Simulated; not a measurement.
# Se4In2Zn, a composed functional: a self-consistent calculation at fixed positions

Program: an electronic-structure code (development build), plane waves with its own PAW datasets. The cell is a slab in vacuum. It was generated, and needn't be a real material.

## Input

Lengths are in Å, energies in eV and positions fractional. Keys for the starting density, mixing and convergence are left out.

```yaml
crystal:
  lattice:
    - [5.744799, 0.0, 0.0]
    - [-0.077568, -5.950459, 0.0]
    - [0.0, 0.0, 21.6904663]
  atoms:
    - { symbol: Se, position: [0.456886, 0.038648, 0.39187724] }
    - { symbol: Se, position: [0.427044, 0.556561, 0.54283499] }
    - { symbol: Se, position: [0.936245, 0.588249, 0.40317157] }
    - { symbol: Se, position: [8.0e-05, 0.077969, 0.54078995] }
    - { symbol: In, position: [0.71466, 0.825029, 0.60812276] }
    - { symbol: Zn, position: [0.193071, 0.836472, 0.46722713] }
    - { symbol: In, position: [0.714564, 0.315573, 0.47691286] }
kpoints:
  mp_grid: { grid: [3, 3, 1], shift: [0.0, 0.5, 0.0] }
magnetization:
  spin_polarized: false
scf:
  occupations: { method: fermi_dirac, width: 0.0216 }
  lower_state_search: "off"
hamiltonian:
  pseudopotentials: { kind: paw }
  xc: { exchange: r2scan, correlation: pbe }
efield:
  axis: 3
  dipole_correction: true
basis:
  ecutwfc: 500
```

## Result

- Free energy: -36459.4737 eV per cell, -5208.4962 eV per atom (its zero depends on the PAW datasets)
- Energy extrapolated to zero smearing: -36459.4682 eV per cell
- Valence electrons: 102
- k-points at the start of the run: 5
- Spin: not polarised

Electrons near each atom are the smooth valence density's integral over a sphere (radii in Å: Se 1.40, In 1.40, Zn 1.40). The spheres may overlap, only waves up to 11 Å⁻¹ are summed, and the values aren't ionic charges.

| Atom | Electrons |
|---|---|
| Se 1 | 14.77 |
| Se 2 | 15.01 |
| Se 3 | 14.87 |
| Se 4 | 15.10 |
| In 5 | 11.29 |
| Zn 6 | 11.16 |
| In 7 | 11.35 |

Long-wave Fourier components of the smooth valence density, as the integral over the cell of the density times exp(-iG·r), in electrons:

| h k l | d, Å | Re | Im |
|---|---|---|---|
| 0 0 1 | 21.691 | -90.3 | -7.11 |
| 0 0 2 | 10.845 | 60.3 | 10.3 |
| 0 0 3 | 7.230 | -24.8 | -7.52 |
| 0 1 0 | 5.950 | 6.99 | 11.2 |
| 1 0 0 | 5.744 | -0.20 | 6.51 |
| 0 1 1 | 5.738 | -8.04 | -7.93 |
| 0 1 -1 | 5.738 | -1.89 | -8.83 |
| 1 0 1 | 5.553 | -5.55 | -4.82 |
| 1 0 -1 | 5.553 | 3.60 | -3.68 |
| 0 0 4 | 5.423 | -3.11 | -0.35 |
| 0 1 2 | 5.217 | 4.03 | 0.39 |
| 0 1 -2 | 5.217 | -3.73 | 2.16 |
| 1 0 2 | 5.076 | 9.82 | 0.25 |
| 1 0 -2 | 5.076 | -2.54 | -2.78 |

This state isn't known to be the ground state.
